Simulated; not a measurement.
# I4Bi2Ag2S2, a composed functional: a self-consistent calculation at fixed positions

Program: an electronic-structure code (development build), plane waves with its own PAW datasets. The cell is a known structure type with other elements put in, then strained and with its atoms displaced. It was generated, and needn't be a real material.

## Input

Lengths are in Å, energies in eV and positions fractional. Keys for the starting density, mixing and convergence are left out.

```yaml
crystal:
  lattice:
    - [4.421582, 0.04748, -0.024133]
    - [2.128816, -7.540921, -0.012396]
    - [0.053626, -0.000424, -9.690223]
  atoms:
    - { symbol: I, position: [0.332549, 0.329337, 0.460255] }
    - { symbol: I, position: [0.633258, 0.668285, 0.942805] }
    - { symbol: I, position: [0.69717, 0.677934, 0.550982] }
    - { symbol: I, position: [0.319336, 0.31396, 0.040198] }
    - { symbol: Bi, position: [0.280551, 0.448, 0.761954] }
    - { symbol: Bi, position: [0.690221, 0.553173, 0.243254] }
    - { symbol: Ag, position: [0.007335, 0.01374, 0.50717] }
    - { symbol: Ag, position: [0.018218, 0.989366, 0.003256] }
    - { symbol: S, position: [0.96008, 0.178777, 0.744029] }
    - { symbol: S, position: [0.01239, 0.804249, 0.279398] }
kpoints:
  mp_grid: { grid: [4, 3, 2], shift: [0.0, 0.5, 0.0] }
magnetization:
  spin_polarized: false
scf:
  occupations: { method: fermi_dirac, width: 0.0229 }
  lower_state_search: "off"
hamiltonian:
  pseudopotentials: { kind: paw }
  xc: { exchange: { rpbe: 0.69, b88: 0.31 }, correlation: lyp }
basis:
  ecutwfc: 420
```

## Result

- Free energy: -71909.1320 eV per cell, -7190.9132 eV per atom (its zero depends on the PAW datasets)
- Energy extrapolated to zero smearing: -71909.1317 eV per cell
- Valence electrons: 148
- k-points at the start of the run: 14
- Spin: not polarised

Electrons near each atom are the smooth valence density's integral over a sphere (radii in Å: I 1.40, Bi 1.40, Ag 1.40, S 1.32). The spheres may overlap, only waves up to 11 Å⁻¹ are summed, and the values aren't ionic charges.

| Atom | Electrons |
|---|---|
| I 1 | 15.13 |
| I 2 | 15.14 |
| I 3 | 15.12 |
| I 4 | 15.14 |
| Bi 5 | 12.61 |
| Bi 6 | 12.57 |
| Ag 7 | 17.84 |
| Ag 8 | 17.78 |
| S 9 | 5.15 |
| S 10 | 5.14 |

Long-wave Fourier components of the smooth valence density, as its integral over the cell times exp(-iG·r), in electrons:

| h k l | d, Å | Re | Im |
|---|---|---|---|
| 0 0 1 | 9.690 | 0.11 | 3.25 |
| 0 1 0 | 7.563 | -13.3 | -0.49 |
| 0 1 1 | 5.963 | 0.83 | 0.17 |
| 0 1 -1 | 5.961 | -2.98 | 1.08 |
| 0 0 2 | 4.845 | 46.2 | 0.62 |
| 1 0 0 | 4.268 | 8.03 | -3.41 |
| 1 1 0 | 4.219 | 5.22 | -2.99 |
| 0 1 2 | 4.080 | 25.7 | -6.35 |
| 0 1 -2 | 4.079 | 28.9 | 0.71 |
| 1 0 1 | 3.921 | 1.11 | -3.55 |
| 1 0 -1 | 3.891 | -9.34 | -4.92 |
| 1 1 1 | 3.883 | 1.10 | -3.81 |
| 1 1 -1 | 3.853 | 4.03 | -1.96 |
| 0 2 0 | 3.782 | 10.3 | -2.21 |

This state isn't known to be the ground state.
